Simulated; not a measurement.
# Ni6MnS8, a composed functional: a self-consistent calculation at fixed positions

Program: an electronic-structure code (development build), plane waves with its own PAW datasets. The cell is a known structure type with other elements put in, at an estimated volume. It was generated, and needn't be a real material.

## Input

Lengths are in Å, energies in eV and positions fractional. Keys for the starting density, mixing and convergence are left out.

```yaml
crystal:
  lattice:
    - [0.0, 5.01667, 5.01667]
    - [5.01667, 0.0, 5.01667]
    - [5.01667, 5.01667, 0.0]
  atoms:
    - { symbol: Ni, position: [0.5, 0.0, 0.0] }
    - { symbol: Ni, position: [0.5, 0.0, 0.5] }
    - { symbol: Ni, position: [0.0, 0.5, 0.5] }
    - { symbol: Ni, position: [0.0, 0.5, 0.0] }
    - { symbol: Ni, position: [0.5, 0.5, 0.0] }
    - { symbol: Ni, position: [0.0, 0.0, 0.5] }
    - { symbol: Mn, position: [0.0, 0.0, 0.0] }
    - { symbol: S, position: [0.25, 0.25, 0.25] }
    - { symbol: S, position: [0.75, 0.75, 0.75] }
    - { symbol: S, position: [0.769, 0.231, 0.231] }
    - { symbol: S, position: [0.231, 0.769, 0.231] }
    - { symbol: S, position: [0.231, 0.769, 0.769] }
    - { symbol: S, position: [0.769, 0.231, 0.769] }
    - { symbol: S, position: [0.231, 0.231, 0.769] }
    - { symbol: S, position: [0.769, 0.769, 0.231] }
kpoints:
  mp_grid: { grid: [3, 3, 3], shift: [0.0, 0.0, 0.0] }
magnetization:
  spin_polarized: false
scf:
  occupations: { method: fermi_dirac, width: 0.0171 }
  lower_state_search: "off"
hamiltonian:
  pseudopotentials: { kind: paw }
  xc: { exchange: r2scan, correlation: pbe }
basis:
  ecutwfc: 500
```

## Result

- Free energy: -46220.8103 eV per cell, -3081.3874 eV per atom (its zero depends on the PAW datasets)
- Energy extrapolated to zero smearing: -46220.8020 eV per cell
- Valence electrons: 171
- k-points at the start of the run: 4
- Spin: not polarised

Electrons near each atom are the smooth valence density's integral over a sphere (radii in Å: Ni 1.38, Mn 1.40, S 1.32). The spheres may overlap, only waves up to 11 Å⁻¹ are summed, and the values aren't ionic charges.

| Atom | Electrons |
|---|---|
| Ni 1 | 17.31 |
| Ni 2 | 17.31 |
| Ni 3 | 17.31 |
| Ni 4 | 17.31 |
| Ni 5 | 17.31 |
| Ni 6 | 17.31 |
| Mn 7 | 14.95 |
| S 8 | 5.34 |
| S 9 | 5.34 |
| S 10 | 5.35 |
| S 11 | 5.35 |
| S 12 | 5.35 |
| S 13 | 5.35 |
| S 14 | 5.35 |
| S 15 | 5.35 |

Long-wave Fourier components of the smooth valence density, as its integral over the cell times exp(-iG·r), in electrons:

| h k l | d, Å | Re | Im |
|---|---|---|---|
| 0 0 1 | 5.793 | 16.7 | 0.00 |
| 0 1 0 | 5.793 | 16.7 | 0.00 |
| 1 0 0 | 5.793 | 16.7 | 0.00 |
| 1 1 1 | 5.793 | 16.7 | 0.00 |
| 0 1 1 | 5.017 | -18.8 | 0.00 |
| 1 0 1 | 5.017 | -18.8 | 0.00 |
| 1 1 0 | 5.017 | -18.8 | 0.00 |
| 0 1 -1 | 3.547 | -17.3 | 0.00 |
| 1 0 -1 | 3.547 | -17.3 | 0.00 |
| 1 1 2 | 3.547 | -17.3 | 0.00 |
| 1 2 1 | 3.547 | -17.3 | 0.00 |
| 1 -1 0 | 3.547 | -17.3 | 0.00 |
| 2 1 1 | 3.547 | -17.3 | 0.00 |
| 0 1 2 | 3.025 | 9.83 | 0.00 |

This state isn't known to be the ground state.
